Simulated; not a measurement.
# SiMg2, a composed functional: a self-consistent calculation at fixed positions

Program: an electronic-structure code (development build), plane waves with its own PAW datasets. The cell matches entry 1537740 of the Crystallography Open Database, at 1.021 times its volume per atom.

## Input

Lengths are in Å, energies in eV and positions fractional. Keys for the starting density, mixing and convergence are left out.

```yaml
crystal:
  lattice:
    - [0.0, 3.19668787, 3.19668787]
    - [3.19668787, 0.0, 3.19668787]
    - [3.19668787, 3.19668787, 0.0]
  atoms:
    - { symbol: Si, position: [0.0, 0.0, 0.0] }
    - { symbol: Mg, position: [0.25, 0.25, 0.25] }
    - { symbol: Mg, position: [0.75, 0.75, 0.75] }
kpoints:
  mp_grid: { grid: [5, 5, 5], shift: [0.0, 0.0, 0.0] }
magnetization:
  spin_polarized: false
scf:
  occupations: { method: gaussian, width: 0.0292 }
hamiltonian:
  pseudopotentials: { kind: paw }
  xc:
    exchange: { pbe: { weight: 1.0, kappa: 0.536, mu: 0.2055 } }
    correlation: lda
basis:
  ecutwfc: 420
```

## Result

- Free energy: -4510.0762 eV per cell, -1503.3587 eV per atom (its zero depends on the PAW datasets)
- Energy extrapolated to zero smearing: -4510.0762 eV per cell
- Valence electrons: 24
- k-points at the start of the run: 10
- Spin: not polarised

Electrons near each atom are the smooth valence density's integral over a sphere (radii in Å: Si 1.40, Mg 1.40). The spheres may overlap, only waves up to 11 Å⁻¹ are summed, and the values aren't ionic charges.

| Atom | Electrons |
|---|---|
| Si 1 | 3.40 |
| Mg 2 | 8.94 |
| Mg 3 | 8.94 |

Long-wave Fourier components of the smooth valence density, as its integral over the cell times exp(-iG·r), in electrons:

| h k l | d, Å | Re | Im |
|---|---|---|---|
| 0 1 0 | 3.691 | 1.92 | 0.00 |
| 1 0 0 | 3.691 | 1.92 | 0.00 |
| 0 0 1 | 3.691 | 1.92 | 0.00 |
| 1 1 1 | 3.691 | 1.92 | 0.00 |
| 1 1 0 | 3.197 | -13.2 | 0.00 |
| 0 1 1 | 3.197 | -13.2 | 0.00 |
| 1 0 1 | 3.197 | -13.2 | 0.00 |
| 0 1 -1 | 2.260 | 12.6 | 0.00 |
| 1 0 -1 | 2.260 | 12.6 | 0.00 |
| 1 2 1 | 2.260 | 12.6 | 0.00 |
| 1 -1 0 | 2.260 | 12.6 | 0.00 |
| 2 1 1 | 2.260 | 12.6 | 0.00 |
| 1 1 2 | 2.260 | 12.6 | 0.00 |
| 0 2 1 | 1.928 | -0.14 | 0.00 |

This state isn't known to be the ground state.
